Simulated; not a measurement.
# Se8Lu4Cd2, a composed functional: a self-consistent calculation at fixed positions

Program: an electronic-structure code (development build), plane waves with its own PAW datasets. The cell is a known structure type with other elements put in, then strained and with its atoms displaced. It was generated, and needn't be a real material.

## Input

Lengths are in Å, energies in eV and positions fractional. Keys for the starting density, mixing and convergence are left out.

```yaml
crystal:
  lattice:
    - [-0.13722, 5.930814, 5.353281]
    - [5.813469, -0.20699, 5.423051]
    - [5.498624, 5.685738, 0.107855]
  atoms:
    - { symbol: Se, position: [0.387291, 0.384258, 0.382574] }
    - { symbol: Se, position: [0.379432, 0.862961, 0.880239] }
    - { symbol: Se, position: [0.373862, 0.381107, 0.861332] }
    - { symbol: Se, position: [0.873015, 0.378231, 0.870088] }
    - { symbol: Se, position: [0.857135, 0.378903, 0.374115] }
    - { symbol: Se, position: [0.880046, 0.873753, 0.87519] }
    - { symbol: Se, position: [0.386637, 0.862448, 0.379619] }
    - { symbol: Se, position: [0.869759, 0.870741, 0.376362] }
    - { symbol: Lu, position: [0.627804, 0.614592, 0.619061] }
    - { symbol: Lu, position: [0.133541, 0.630299, 0.623698] }
    - { symbol: Lu, position: [0.637404, 0.632352, 0.102668] }
    - { symbol: Lu, position: [0.622802, 0.137039, 0.623774] }
    - { symbol: Cd, position: [0.007323, 0.994919, 0.000298] }
    - { symbol: Cd, position: [0.247075, 0.253898, 0.254621] }
kpoints:
  mp_grid: { grid: [3, 3, 3], shift: [0.5, 0.0, 0.5] }
magnetization:
  spin_polarized: false
scf:
  occupations: { method: fermi_dirac, width: 0.0416 }
  lower_state_search: "off"
hamiltonian:
  pseudopotentials: { kind: paw }
  xc: { exchange: r2scan, correlation: pbesol }
basis:
  ecutwfc: 500
```

## Result

- Free energy: -119471.7801 eV per cell, -8533.6986 eV per atom (its zero depends on the PAW datasets)
- Energy extrapolated to zero smearing: -119471.7801 eV per cell
- Valence electrons: 268
- k-points at the start of the run: 14
- Spin: not polarised

Electrons near each atom are the smooth valence density's integral over a sphere (radii in Å: Se 1.40, Lu 1.40, Cd 1.40). The spheres may overlap, only waves up to 11 Å⁻¹ are summed, and the values aren't ionic charges.

| Atom | Electrons |
|---|---|
| Se 1 | 15.30 |
| Se 2 | 15.24 |
| Se 3 | 15.35 |
| Se 4 | 15.21 |
| Se 5 | 15.31 |
| Se 6 | 15.33 |
| Se 7 | 15.25 |
| Se 8 | 15.32 |
| Lu 9 | 22.85 |
| Lu 10 | 22.83 |
| Lu 11 | 22.86 |
| Lu 12 | 22.83 |
| Cd 13 | 18.98 |
| Cd 14 | 18.77 |

Long-wave Fourier components of the smooth valence density, as its integral over the cell times exp(-iG·r), in electrons:

| h k l | d, Å | Re | Im |
|---|---|---|---|
| 0 1 0 | 6.727 | -18.8 | 16.9 |
| 1 0 0 | 6.609 | -16.1 | 16.5 |
| 1 1 1 | 6.437 | -18.4 | -12.8 |
| 0 0 1 | 6.265 | -14.7 | 16.8 |
| 1 0 1 | 5.898 | 6.17 | -0.71 |
| 0 1 1 | 5.710 | 4.04 | 1.35 |
| 1 1 0 | 5.332 | 5.30 | -0.19 |
| 1 -1 0 | 4.272 | 32.2 | -3.24 |
| 2 1 1 | 3.973 | 31.8 | 0.70 |
| 1 2 1 | 3.962 | 31.5 | 1.88 |
| 1 1 2 | 3.952 | 31.6 | -7.08 |
| 0 1 -1 | 3.938 | 31.4 | 7.01 |
| 1 0 -1 | 3.835 | 31.1 | 2.03 |
| 1 -1 1 | 3.591 | 42.9 | -37.9 |

This state isn't known to be the ground state.
